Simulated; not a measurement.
# InSe2Nb, a composed functional: a self-consistent calculation at fixed positions

Program: an electronic-structure code (development build), plane waves with its own PAW datasets. The cell is a known structure type with other elements put in, at an estimated volume. It was generated, and needn't be a real material.

## Input

Lengths are in Å, energies in eV and positions fractional. Keys for the starting density, mixing and convergence are left out.

```yaml
crystal:
  lattice:
    - [0.0, 3.47428348, 3.47428348]
    - [3.47428348, 0.0, 3.47428348]
    - [3.47428348, 3.47428348, 0.0]
  atoms:
    - { symbol: In, position: [0.5, 0.5, 0.5] }
    - { symbol: Se, position: [0.25, 0.25, 0.25] }
    - { symbol: Se, position: [0.75, 0.75, 0.75] }
    - { symbol: Nb, position: [0.0, 0.0, 0.0] }
kpoints:
  mp_grid: { grid: [5, 5, 5], shift: [0.0, 0.0, 0.0] }
magnetization:
  spin_polarized: false
scf:
  occupations: { method: fermi_dirac }
  lower_state_search: "off"
hamiltonian:
  pseudopotentials: { kind: paw }
  xc: { exchange: { rpw86: 0.17, pbe: 0.83 }, correlation: pbe }
basis:
  ecutwfc: 420
```

## Result

- Free energy: -21114.8327 eV per cell, -5278.7082 eV per atom (its zero depends on the PAW datasets)
- Energy extrapolated to zero smearing: -21114.7621 eV per cell
- Valence electrons: 58
- k-points at the start of the run: 10
- Spin: not polarised

Electrons near each atom are the smooth valence density's integral over a sphere (radii in Å: In 1.40, Se 1.40, Nb 1.40). The spheres may overlap, only waves up to 11 Å⁻¹ are summed, and the values aren't ionic charges.

| Atom | Electrons |
|---|---|
| In 1 | 11.37 |
| Se 2 | 14.97 |
| Se 3 | 14.97 |
| Nb 4 | 10.95 |

Long-wave Fourier components of the smooth valence density, as the integral over the cell of the density times exp(-iG·r), in electrons:

| h k l | d, Å | Re | Im |
|---|---|---|---|
| 1 1 1 | 4.012 | -0.56 | 0.00 |
| 0 0 1 | 4.012 | -0.56 | 0.00 |
| 0 1 0 | 4.012 | -0.56 | 0.00 |
| 1 0 0 | 4.012 | -0.56 | 0.00 |
| 0 1 1 | 3.474 | -7.50 | 0.00 |
| 1 0 1 | 3.474 | -7.50 | 0.00 |
| 1 1 0 | 3.474 | -7.50 | 0.00 |
| 1 1 2 | 2.457 | 30.1 | 0.00 |
| 1 2 1 | 2.457 | 30.1 | 0.00 |
| 1 -1 0 | 2.457 | 30.1 | 0.00 |
| 2 1 1 | 2.457 | 30.1 | 0.00 |
| 0 1 -1 | 2.457 | 30.1 | 0.00 |
| 1 0 -1 | 2.457 | 30.1 | 0.00 |
| 0 1 2 | 2.095 | -1.05 | 0.00 |

This state isn't known to be the ground state.
